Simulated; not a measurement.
# Tb4Se3N2, PBE: a self-consistent calculation at fixed positions

Program: an electronic-structure code (development build), plane waves with its own PAW datasets. The cell matches entry 1534608 of the Crystallography Open Database, at 0.979 times its volume per atom.

## Input

Lengths are in Å, energies in eV and positions fractional. Keys for the starting density, mixing and convergence are left out.

```yaml
crystal:
  lattice:
    - [0.0, 3.91494, 0.0]
    - [6.62035, -1.95747, 0.0]
    - [0.032765, 1.95747, -7.823735]
  atoms:
    - { symbol: Tb, position: [0.11416, 0.86915, 0.64083] }
    - { symbol: Tb, position: [0.88584, 0.13085, 0.35917] }
    - { symbol: Se, position: [0.0, 0.0, 0.0] }
    - { symbol: "N", position: [0.2887, 0.9376, 0.3602] }
    - { symbol: "N", position: [0.7113, 0.0624, 0.6398] }
    - { symbol: Se, position: [0.39381, 0.55982, 0.7722] }
    - { symbol: Se, position: [0.60619, 0.44018, 0.2278] }
    - { symbol: Tb, position: [0.29206, 0.73251, 0.14839] }
    - { symbol: Tb, position: [0.70794, 0.26749, 0.85161] }
kpoints:
  mp_grid: { grid: [5, 3, 3], shift: [0.5, 0.5, 0.0] }
magnetization:
  spin_polarized: false
scf:
  occupations: { method: fermi_dirac }
  lower_state_search: "off"
hamiltonian:
  pseudopotentials: { kind: paw }
  xc: pbe
basis:
  ecutwfc: 420
```

## Result

- Free energy: -56944.7258 eV per cell, -6327.1918 eV per atom (its zero depends on the PAW datasets)
- Energy extrapolated to zero smearing: -56943.2334 eV per cell
- Valence electrons: 134
- k-points at the start of the run: 23
- Spin: not polarised

Electrons near each atom are the smooth valence density's integral over a sphere (radii in Å: Tb 1.40, Se 1.40, N 1.02). The spheres may overlap, only waves up to 11 Å⁻¹ are summed, and the values aren't ionic charges.

| Atom | Electrons |
|---|---|
| Tb 1 | 16.97 |
| Tb 2 | 16.97 |
| Se 3 | 15.17 |
| N 4 | 4.85 |
| N 5 | 4.85 |
| Se 6 | 15.09 |
| Se 7 | 15.09 |
| Tb 8 | 16.98 |
| Tb 9 | 16.98 |

Long-wave Fourier components of the smooth valence density, as its integral over the cell times exp(-iG·r), in electrons:

| h k l | d, Å | Re | Im |
|---|---|---|---|
| 0 0 1 | 7.824 | 11.8 | 0.00 |
| 0 1 0 | 6.620 | 15.2 | 0.00 |
| 0 1 1 | 5.064 | -10.7 | 0.00 |
| 0 1 -1 | 5.043 | -10.2 | 0.00 |
| 0 0 2 | 3.912 | -26.7 | 0.00 |
| 1 0 1 | 3.652 | -4.01 | 0.00 |
| 1 -1 0 | 3.652 | -4.01 | 0.00 |
| 1 0 0 | 3.650 | 4.02 | 0.00 |
| 1 -1 1 | 3.650 | 4.02 | 0.00 |
| 0 1 2 | 3.374 | 65.7 | 0.00 |
| 0 1 -2 | 3.362 | -7.97 | 0.00 |
| 0 2 0 | 3.310 | 7.91 | 0.00 |
| 0 2 1 | 3.053 | -6.10 | 0.00 |
| 1 0 2 | 3.049 | -0.11 | 0.00 |

This state isn't known to be the ground state.
